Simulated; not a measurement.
# PbGeS4Li2, PBE: a self-consistent calculation at fixed positions

Program: an electronic-structure code (development build), plane waves with its own PAW datasets. The cell matches entry 4002652 of the Crystallography Open Database, at 0.987 times its volume per atom.

## Input

Lengths are in Å, energies in eV and positions fractional. Keys for the starting density, mixing and convergence are left out.

```yaml
crystal:
  lattice:
    - [-3.246942, 3.246942, 3.863186]
    - [3.246942, -3.246942, 3.863186]
    - [3.246942, 3.246942, -3.863186]
  atoms:
    - { symbol: Pb, position: [0.0, 0.0, 0.0] }
    - { symbol: Ge, position: [0.5, 0.5, 0.0] }
    - { symbol: S, position: [0.4654, 0.4654, 0.606] }
    - { symbol: S, position: [0.5346, 0.1406, 0.0] }
    - { symbol: S, position: [0.8594, 0.8594, 0.394] }
    - { symbol: S, position: [0.1406, 0.5346, 0.0] }
    - { symbol: Li, position: [0.75, 0.25, 0.5] }
    - { symbol: Li, position: [0.25, 0.75, 0.5] }
kpoints:
  mp_grid: { grid: [4, 4, 4], shift: [0.5, 0.5, 0.5] }
magnetization:
  spin_polarized: false
scf:
  occupations: { method: gaussian, width: 0.0124 }
  lower_state_search: "off"
hamiltonian:
  pseudopotentials: { kind: paw }
  xc: pbe
basis:
  ecutwfc: 420
```

## Result

- Free energy: -20225.5524 eV per cell, -2528.1941 eV per atom (its zero depends on the PAW datasets)
- Energy extrapolated to zero smearing: -20225.5524 eV per cell
- Valence electrons: 58
- k-points at the start of the run: 11
- Spin: not polarised

Electrons near each atom are the smooth valence density's integral over a sphere (radii in Å: Pb 1.40, Ge 1.40, S 1.32, Li 1.40). The spheres may overlap, only waves up to 11 Å⁻¹ are summed, and the values aren't ionic charges.

| Atom | Electrons |
|---|---|
| Pb 1 | 11.79 |
| Ge 2 | 13.48 |
| S 3 | 5.39 |
| S 4 | 5.39 |
| S 5 | 5.39 |
| S 6 | 5.39 |
| Li 7 | 2.87 |
| Li 8 | 2.87 |

Long-wave Fourier components of the smooth valence density, as its integral over the cell times exp(-iG·r), in electrons:

| h k l | d, Å | Re | Im |
|---|---|---|---|
| 0 1 0 | 4.971 | -4.23 | 0.00 |
| 0 1 -1 | 4.971 | -4.23 | 0.00 |
| 1 0 0 | 4.971 | -4.23 | 0.00 |
| 1 0 -1 | 4.971 | -4.23 | 0.00 |
| 1 -1 0 | 4.592 | 19.0 | 0.00 |
| 0 0 1 | 4.592 | 19.0 | 0.00 |
| 1 1 -1 | 3.863 | 9.00 | 0.00 |
| 1 -1 -1 | 3.247 | 12.3 | 0.00 |
| 1 -1 1 | 3.247 | 12.3 | 0.00 |
| 0 2 -1 | 2.956 | 20.1 | -8.31 |
| 1 1 0 | 2.956 | 20.1 | 8.31 |
| 1 1 -2 | 2.956 | 20.1 | 8.31 |
| 2 0 -1 | 2.956 | 20.1 | -8.31 |
| 0 1 1 | 2.719 | -1.15 | -4.49 |

This state isn't known to be the ground state.
